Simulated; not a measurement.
# Sb2FeDy6, a composed functional: a self-consistent calculation at fixed positions

Program: an electronic-structure code (development build), plane waves with its own PAW datasets. The cell is a slab in vacuum. It was generated, and needn't be a real material.

## Input

Lengths are in Å, energies in eV and positions fractional. Keys for the starting density, mixing and convergence are left out.

```yaml
crystal:
  lattice:
    - [9.275593, 0.0, 0.0]
    - [3.656942, 7.392757, 0.0]
    - [0.0, 0.0, 20.06542139]
  atoms:
    - { symbol: Sb, position: [0.362608, 0.344393, 0.42517579] }
    - { symbol: Sb, position: [0.888918, 0.557529, 0.57123701] }
    - { symbol: Fe, position: [0.280643, 0.863754, 0.57638567] }
    - { symbol: Dy, position: [0.722719, 0.319429, 0.48069] }
    - { symbol: Dy, position: [0.539701, 0.960662, 0.52786647] }
    - { symbol: Dy, position: [0.999427, 0.599257, 0.42361433] }
    - { symbol: Dy, position: [0.323232, 0.704366, 0.45945648] }
    - { symbol: Dy, position: [0.971233, 0.862784, 0.54534592] }
    - { symbol: Dy, position: [0.195926, 0.136337, 0.50063084] }
kpoints:
  mp_grid: { grid: [2, 3, 1], shift: [0.5, 0.5, 0.0] }
magnetization:
  spin_polarized: false
scf:
  occupations: { method: fermi_dirac }
  lower_state_search: "off"
hamiltonian:
  pseudopotentials: { kind: paw }
  xc:
    exchange: { pbe: { weight: 1.0, kappa: 1.099, mu: 0.1406 } }
    correlation: pbe
efield:
  axis: 3
  dipole_correction: true
  amplitude: -0.272
basis:
  ecutwfc: 420
```

## Result

- Free energy: -80309.4813 eV per cell, -8923.2757 eV per atom (its zero depends on the PAW datasets)
- Energy extrapolated to zero smearing: -80307.0907 eV per cell
- Valence electrons: 166
- k-points at the start of the run: 3
- Spin: not polarised

Electrons near each atom are the smooth valence density's integral over a sphere (radii in Å: Sb 1.40, Fe 1.40, Dy 1.40). The spheres may overlap, only waves up to 11 Å⁻¹ are summed, and the values aren't ionic charges.

| Atom | Electrons |
|---|---|
| Sb 1 | 13.17 |
| Sb 2 | 13.08 |
| Fe 3 | 15.48 |
| Dy 4 | 17.78 |
| Dy 5 | 17.87 |
| Dy 6 | 17.88 |
| Dy 7 | 17.98 |
| Dy 8 | 17.91 |
| Dy 9 | 18.01 |

Long-wave Fourier components of the smooth valence density, as its integral over the cell times exp(-iG·r), in electrons:

| h k l | d, Å | Re | Im |
|---|---|---|---|
| 0 0 1 | 20.065 | -155 | -0.17 |
| 0 0 2 | 10.033 | 125 | -0.08 |
| 1 0 0 | 8.314 | 12.2 | -24.7 |
| 1 0 1 | 7.681 | -15.5 | 25.7 |
| 1 0 -1 | 7.681 | -4.85 | 18.9 |
| 0 1 0 | 7.393 | 3.26 | 20.9 |
| 1 1 0 | 7.385 | -4.57 | -0.69 |
| 0 1 1 | 6.937 | -15.2 | -0.56 |
| 0 1 -1 | 6.937 | 4.48 | -35.5 |
| 1 1 1 | 6.930 | 15.6 | 1.87 |
| 1 1 -1 | 6.930 | -9.58 | 2.15 |
| 0 0 3 | 6.689 | -84.2 | 0.91 |
| 1 0 2 | 6.402 | 14.1 | -22.2 |
| 1 0 -2 | 6.402 | -4.84 | -9.56 |

This state isn't known to be the ground state.
